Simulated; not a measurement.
# NiF6Zr, HSE06: a self-consistent calculation at fixed positions

Program: an electronic-structure code (development build), plane waves with its own PAW datasets. The cell is a known structure type with other elements put in, then strained and with its atoms displaced. It was generated, and needn't be a real material.

## Input

Lengths are in Å, energies in eV and positions fractional. Keys for the starting density, mixing and convergence are left out.

```yaml
crystal:
  lattice:
    - [4.621361, 0.001453, -0.003827]
    - [-0.576168, 4.590721, 0.007812]
    - [-0.581574, -0.648684, 4.555927]
  atoms:
    - { symbol: Ni, position: [0.98349, 0.004654, 0.980861] }
    - { symbol: F, position: [0.710171, 0.773511, 0.108576] }
    - { symbol: F, position: [0.111777, 0.72193, 0.784175] }
    - { symbol: F, position: [0.789913, 0.073596, 0.7197] }
    - { symbol: F, position: [0.261928, 0.223744, 0.874693] }
    - { symbol: F, position: [0.903651, 0.298126, 0.215007] }
    - { symbol: F, position: [0.213111, 0.899056, 0.29258] }
    - { symbol: Zr, position: [0.507694, 0.495089, 0.515391] }
kpoints:
  mp_grid: { grid: [2, 2, 2], shift: [0, 0, 0] }
magnetization:
  spin_polarized: false
scf:
  occupations: { method: fermi_dirac, width: 0.0523 }
hamiltonian:
  pseudopotentials: { kind: paw }
  xc: hse06
basis:
  ecutwfc: 420
```

## Result

The hybrid ran on the mesh above. Its free energy and density were then corrected to a 4×4×4 mesh, by adding the change that a PBE run showed between the two meshes.

- Free energy: -14868.2967 eV per cell, -1858.5371 eV per atom (its zero depends on the PAW datasets)
- Valence electrons: 72
- k-points at the start of the run: 8
- Spin: not polarised

Electrons near each atom are the smooth valence density's integral over a sphere (radii in Å: Ni 1.38, F 0.96, Zr 1.40). The spheres may overlap, only waves up to 11 Å⁻¹ are summed, and the values aren't ionic charges.

| Atom | Electrons |
|---|---|
| Ni 1 | 21.78 |
| F 2 | 6.77 |
| F 3 | 6.80 |
| F 4 | 7.02 |
| F 5 | 6.82 |
| F 6 | 6.78 |
| F 7 | 6.74 |
| Zr 8 | 9.25 |

Long-wave Fourier components of the smooth valence density, as its integral over the cell times exp(-iG·r), in electrons:

| h k l | d, Å | Re | Im |
|---|---|---|---|
| 0 0 1 | 4.556 | 16.6 | 3.17 |
| 0 1 0 | 4.546 | 17.1 | 0.51 |
| 1 0 0 | 4.538 | 18.4 | 1.20 |
| 1 0 -1 | 3.474 | 16.9 | 0.37 |
| 0 1 -1 | 3.469 | 16.3 | -2.65 |
| 1 -1 0 | 3.467 | 18.9 | 2.41 |
| 0 1 1 | 3.015 | 20.0 | 2.17 |
| 1 0 1 | 3.007 | 22.0 | 3.11 |
| 1 1 0 | 3.006 | 20.2 | -0.09 |
| 1 -1 -1 | 2.764 | 14.9 | -0.49 |
| 1 1 -1 | 2.757 | 15.5 | -1.84 |
| 1 -1 1 | 2.755 | 12.5 | 6.72 |
| 1 1 1 | 2.318 | -15.0 | 2.21 |
| 0 0 2 | 2.278 | -0.26 | 2.64 |

This state isn't known to be the ground state.
